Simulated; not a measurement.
# Pt6Eu2P2, PBE: a self-consistent calculation at fixed positions

Program: an electronic-structure code (development build), plane waves with its own PAW datasets. The cell is strained, with displaced atoms. It was generated, and needn't be a real material.

## Input

Lengths are in Å, energies in eV and positions fractional. Keys for the starting density, mixing and convergence are left out.

```yaml
crystal:
  lattice:
    - [5.667232, -0.005631, 0.014348]
    - [-0.005631, 5.662265, -0.054949]
    - [0.013539, -0.051853, 5.286545]
  atoms:
    - { symbol: Pt, position: [0.954231, 0.487652, 0.180194] }
    - { symbol: Pt, position: [0.486823, 0.013662, 0.847886] }
    - { symbol: Pt, position: [0.214244, 0.253476, 0.489757] }
    - { symbol: Pt, position: [0.256922, 0.785926, 0.492378] }
    - { symbol: Pt, position: [0.739932, 0.753679, 0.483847] }
    - { symbol: Pt, position: [0.789207, 0.270052, 0.499182] }
    - { symbol: Eu, position: [0.023828, 0.999687, 0.976855] }
    - { symbol: Eu, position: [0.478223, 0.52334, 0.022873] }
    - { symbol: P, position: [0.965744, 0.526367, 0.716373] }
    - { symbol: P, position: [0.498599, 0.964428, 0.231256] }
kpoints:
  mp_grid: { grid: [3, 3, 4], shift: [0.0, 0.0, 0.0] }
magnetization:
  spin_polarized: false
scf:
  occupations: { method: fermi_dirac }
  lower_state_search: "off"
hamiltonian:
  pseudopotentials: { kind: paw }
  xc: pbe
basis:
  ecutwfc: 420
```

## Result

- Free energy: -94174.1246 eV per cell, -9417.4125 eV per atom (its zero depends on the PAW datasets)
- Energy extrapolated to zero smearing: -94173.2752 eV per cell
- Valence electrons: 152
- k-points at the start of the run: 19
- Spin: not polarised

Electrons near each atom are the smooth valence density's integral over a sphere (radii in Å: Pt 1.40, Eu 1.40, P 1.39). The spheres may overlap, only waves up to 11 Å⁻¹ are summed, and the values aren't ionic charges.

| Atom | Electrons |
|---|---|
| Pt 1 | 17.53 |
| Pt 2 | 17.49 |
| Pt 3 | 17.28 |
| Pt 4 | 17.32 |
| Pt 5 | 17.46 |
| Pt 6 | 17.63 |
| Eu 7 | 14.87 |
| Eu 8 | 14.86 |
| P 9 | 5.76 |
| P 10 | 5.91 |

Long-wave Fourier components of the smooth valence density, as its integral over the cell times exp(-iG·r), in electrons:

| h k l | d, Å | Re | Im |
|---|---|---|---|
| 1 0 0 | 5.667 | 4.87 | -0.26 |
| 0 1 0 | 5.661 | 1.64 | 0.75 |
| 0 0 1 | 5.286 | -18.3 | -4.69 |
| 1 -1 0 | 4.009 | -8.43 | -0.35 |
| 1 1 0 | 4.001 | -8.74 | -19.2 |
| 0 1 -1 | 3.902 | 0.24 | -19.8 |
| 1 0 1 | 3.875 | -4.21 | -16.0 |
| 1 0 -1 | 3.856 | -11.4 | 11.3 |
| 0 1 1 | 3.826 | 3.14 | 21.4 |
| 1 -1 1 | 3.221 | 9.87 | -3.92 |
| 1 1 -1 | 3.206 | 14.0 | 5.02 |
| 1 1 1 | 3.175 | 5.39 | 8.23 |
| 1 -1 -1 | 3.168 | 6.93 | -3.57 |
| 2 0 0 | 2.834 | 0.44 | 7.77 |

This state isn't known to be the ground state.
